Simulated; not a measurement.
# Si2Rh2La2, a composed functional: a self-consistent calculation at fixed positions

Program: an electronic-structure code (development build), plane waves with its own PAW datasets. The cell is a known structure type with other elements put in, at an estimated volume. It was generated, and needn't be a real material.

## Input

Lengths are in Å, energies in eV and positions fractional. Keys for the starting density, mixing and convergence are left out.

```yaml
crystal:
  lattice:
    - [0.0, 4.070677, 0.0]
    - [4.070677, 0.0, 0.0]
    - [2.035338, 2.035338, -7.267329]
  atoms:
    - { symbol: Si, position: [0.0, 0.0, 0.0] }
    - { symbol: Si, position: [0.75, 0.25, 0.5] }
    - { symbol: Rh, position: [0.16511, 0.16511, 0.66978] }
    - { symbol: Rh, position: [0.91511, 0.41511, 0.16978] }
    - { symbol: La, position: [0.5808, 0.5808, 0.8384] }
    - { symbol: La, position: [0.3308, 0.8308, 0.3384] }
kpoints:
  mp_grid: { grid: [3, 3, 2], shift: [0, 0, 0] }
magnetization:
  spin_polarized: false
scf:
  occupations: { method: fermi_dirac }
hamiltonian:
  pseudopotentials: { kind: paw }
  xc:
    exchange: pbe
    correlation: pbe
    exx: { coeff: 0.431, omega: 0.117 }
basis:
  ecutwfc: 420
```

## Result

The hybrid ran on the mesh above. Its free energy and density were then corrected to a 5×5×3 mesh, by adding the change that a PBE run showed between the two meshes.

- Free energy: -26607.4917 eV per cell, -4434.5820 eV per atom (its zero depends on the PAW datasets)
- Valence electrons: 64
- k-points at the start of the run: 8
- Spin: not polarised

Electrons near each atom are the smooth valence density's integral over a sphere (radii in Å: Si 1.40, Rh 1.40, La 1.40). The spheres may overlap, only waves up to 11 Å⁻¹ are summed, and the values aren't ionic charges.

| Atom | Electrons |
|---|---|
| Si 1 | 3.71 |
| Si 2 | 3.71 |
| Rh 3 | 16.65 |
| Rh 4 | 16.65 |
| La 5 | 8.21 |
| La 6 | 8.21 |

Long-wave Fourier components of the smooth valence density, as the integral over the cell of the density times exp(-iG·r), in electrons:

| h k l | d, Å | Re | Im |
|---|---|---|---|
| 0 1 0 | 3.920 | -4.88 | -11.8 |
| 0 1 1 | 3.920 | -4.88 | 11.8 |
| 1 0 0 | 3.920 | 11.8 | -4.88 |
| 1 0 1 | 3.920 | 11.8 | 4.88 |
| 0 0 2 | 3.634 | -14.6 | -11.4 |
| 0 1 2 | 3.117 | -14.1 | 6.21 |
| 0 1 -1 | 3.117 | -14.1 | -6.20 |
| 1 0 2 | 3.117 | -6.21 | -14.1 |
| 1 0 -1 | 3.117 | -6.20 | 14.1 |
| 1 1 0 | 2.676 | -4.53 | -22.4 |
| 1 1 2 | 2.676 | -4.53 | 22.3 |
| 1 -1 1 | 2.676 | -4.53 | 22.3 |
| 1 -1 -1 | 2.676 | -4.53 | -22.3 |
| 0 1 -2 | 2.366 | 14.9 | 2.59 |

This state isn't known to be the ground state.
